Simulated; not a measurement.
# Ni2F4, PBEsol +U: a self-consistent calculation at fixed positions

Program: an electronic-structure code (development build), plane waves with its own PAW datasets. The cell is a known structure type with other elements put in, at an estimated volume. It was generated, and needn't be a real material.

## Input

Lengths are in Å, energies in eV and positions fractional. Keys for the starting density, mixing and convergence are left out.

```yaml
crystal:
  lattice:
    - [4.61812421, 0.0, 0.0]
    - [0.0, 4.61812421, 0.0]
    - [0.0, 0.0, 3.03573169]
  atoms:
    - { symbol: Ni, position: [0.0, 0.0, 0.0], spin: 2.0 }
    - { symbol: Ni, position: [0.5, 0.5, 0.5], spin: -2.0 }
    - { symbol: F, position: [0.304, 0.304, 0.0] }
    - { symbol: F, position: [0.696, 0.696, 0.0] }
    - { symbol: F, position: [0.804, 0.196, 0.5] }
    - { symbol: F, position: [0.196, 0.804, 0.5] }
kpoints:
  mp_grid: { grid: [4, 4, 6], shift: [0.0, 0.0, 0.0] }
magnetization:
  spin_polarized: true
scf:
  occupations: { method: fermi_dirac }
hamiltonian:
  pseudopotentials: { kind: paw }
  xc: pbesol
  hubbard:
    projectors: all-electron-ortho-atomic
    sites: [{ species: Ni, l: d, u_eff: 3.07 }]
basis:
  ecutwfc: 420
```

## Result

- Free energy: -14809.4222 eV per cell, -2468.2370 eV per atom (its zero depends on the PAW datasets)
- Energy extrapolated to zero smearing: -14809.4222 eV per cell
- Valence electrons: 64
- k-points at the start of the run: 28
- Spin: collinear
- Total spin moment of the cell: about 0.0 μB

Electrons near each atom are the smooth valence density's integral over a sphere (radii in Å: Ni 1.38, F 0.96). The spheres may overlap, only waves up to 11 Å⁻¹ are summed, and the values aren't ionic charges. The spin moments are the program's own, from other spheres that don't overlap.

| Atom | Electrons | Spin moment, μB |
|---|---|---|
| Ni 1 | 17.75 | 1.67 |
| Ni 2 | 17.75 | -1.67 |
| F 3 | 6.73 | -0.04 |
| F 4 | 6.73 | -0.04 |
| F 5 | 6.73 | 0.04 |
| F 6 | 6.73 | 0.04 |

Long-wave Fourier components of the smooth valence density, as its integral over the cell times exp(-iG·r), in electrons:

| h k l | d, Å | Re | Im |
|---|---|---|---|
| 1 1 0 | 3.265 | 30.2 | 0.00 |
| 1 -1 0 | 3.265 | 30.2 | 0.00 |
| 0 1 1 | 2.537 | 18.1 | 0.00 |
| 0 1 -1 | 2.537 | 18.1 | 0.00 |
| 1 0 1 | 2.537 | 18.1 | 0.00 |
| 1 0 -1 | 2.537 | 18.1 | 0.00 |
| 0 2 0 | 2.309 | 9.12 | 0.00 |
| 2 0 0 | 2.309 | 9.12 | 0.00 |
| 1 1 1 | 2.223 | -15.7 | 0.00 |
| 1 1 -1 | 2.223 | -15.7 | 0.00 |
| 1 -1 1 | 2.223 | 15.7 | 0.00 |
| 1 -1 -1 | 2.223 | 15.7 | 0.00 |
| 1 2 0 | 2.065 | 9.73 | 0.00 |
| 1 -2 0 | 2.065 | -9.73 | 0.00 |

This state isn't known to be the ground state.
